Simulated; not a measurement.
# C4B2N2, a composed functional: a self-consistent calculation at fixed positions

Program: an electronic-structure code (development build), plane waves with its own PAW datasets. The cell is a known structure type with other elements put in, then strained and with its atoms displaced. It was generated, and needn't be a real material.

## Input

Lengths are in Å, energies in eV and positions fractional. Keys for the starting density, mixing and convergence are left out.

```yaml
crystal:
  lattice:
    - [3.536961, -0.00178, 0.012915]
    - [-0.001803, 3.568859, -0.007259]
    - [0.012912, -0.007166, 3.512665]
  atoms:
    - { symbol: C, position: [0.545508, 0.251199, 0.250018] }
    - { symbol: C, position: [0.471652, 0.744671, 0.719387] }
    - { symbol: B, position: [0.000285, 0.801237, 0.28565] }
    - { symbol: B, position: [0.012765, 0.225008, 0.685493] }
    - { symbol: "N", position: [0.288402, 0.033831, 0.035104] }
    - { symbol: "N", position: [0.759019, 0.00394, 0.520666] }
    - { symbol: C, position: [0.763559, 0.534171, 0.97706] }
    - { symbol: C, position: [0.243125, 0.512661, 0.50533] }
kpoints:
  mp_grid: { grid: [3, 3, 3], shift: [0, 0, 0] }
magnetization:
  spin_polarized: false
scf:
  occupations: { method: gaussian, width: 0.2463 }
hamiltonian:
  pseudopotentials: { kind: paw }
  xc: { preset: r2scan0, exx: 0.182 }
basis:
  ecutwfc: 500
```

## Result

The hybrid ran on the mesh above. Its free energy and density were then corrected to a 5×5×5 mesh, by adding the change that an r2SCAN run showed between the two meshes.

- Free energy: -2084.7789 eV per cell, -260.5974 eV per atom (its zero depends on the PAW datasets)
- Valence electrons: 32
- k-points at the start of the run: 14
- Spin: not polarised

Electrons near each atom are the smooth valence density's integral over a sphere (radii in Å: C 1.06, B 1.15, N 1.02). The spheres may overlap, only waves up to 11 Å⁻¹ are summed, and the values aren't ionic charges.

| Atom | Electrons |
|---|---|
| C 1 | 4.71 |
| C 2 | 4.68 |
| B 3 | 4.74 |
| B 4 | 4.77 |
| N 5 | 5.49 |
| N 6 | 5.91 |
| C 7 | 4.47 |
| C 8 | 4.99 |

Long-wave Fourier components of the smooth valence density, as the integral over the cell of the density times exp(-iG·r), in electrons:

| h k l | d, Å | Re | Im |
|---|---|---|---|
| 0 1 0 | 3.569 | 2.34 | -0.14 |
| 1 0 0 | 3.537 | -1.83 | 0.20 |
| 0 0 1 | 3.513 | -1.50 | -0.01 |
| 1 -1 0 | 2.513 | -0.18 | 0.15 |
| 1 1 0 | 2.511 | -0.28 | 0.38 |
| 0 1 -1 | 2.509 | 1.54 | 0.45 |
| 1 0 1 | 2.502 | -1.36 | -1.35 |
| 0 1 1 | 2.498 | -1.76 | -1.23 |
| 1 0 -1 | 2.483 | -0.69 | -1.56 |
| 1 -1 1 | 2.052 | -4.19 | -7.44 |
| 1 1 1 | 2.045 | 1.33 | -6.70 |
| 1 1 -1 | 2.040 | -4.72 | -6.49 |
| 1 -1 -1 | 2.036 | 4.42 | -7.54 |
| 0 2 0 | 1.784 | 2.61 | -1.28 |

This state isn't known to be the ground state.
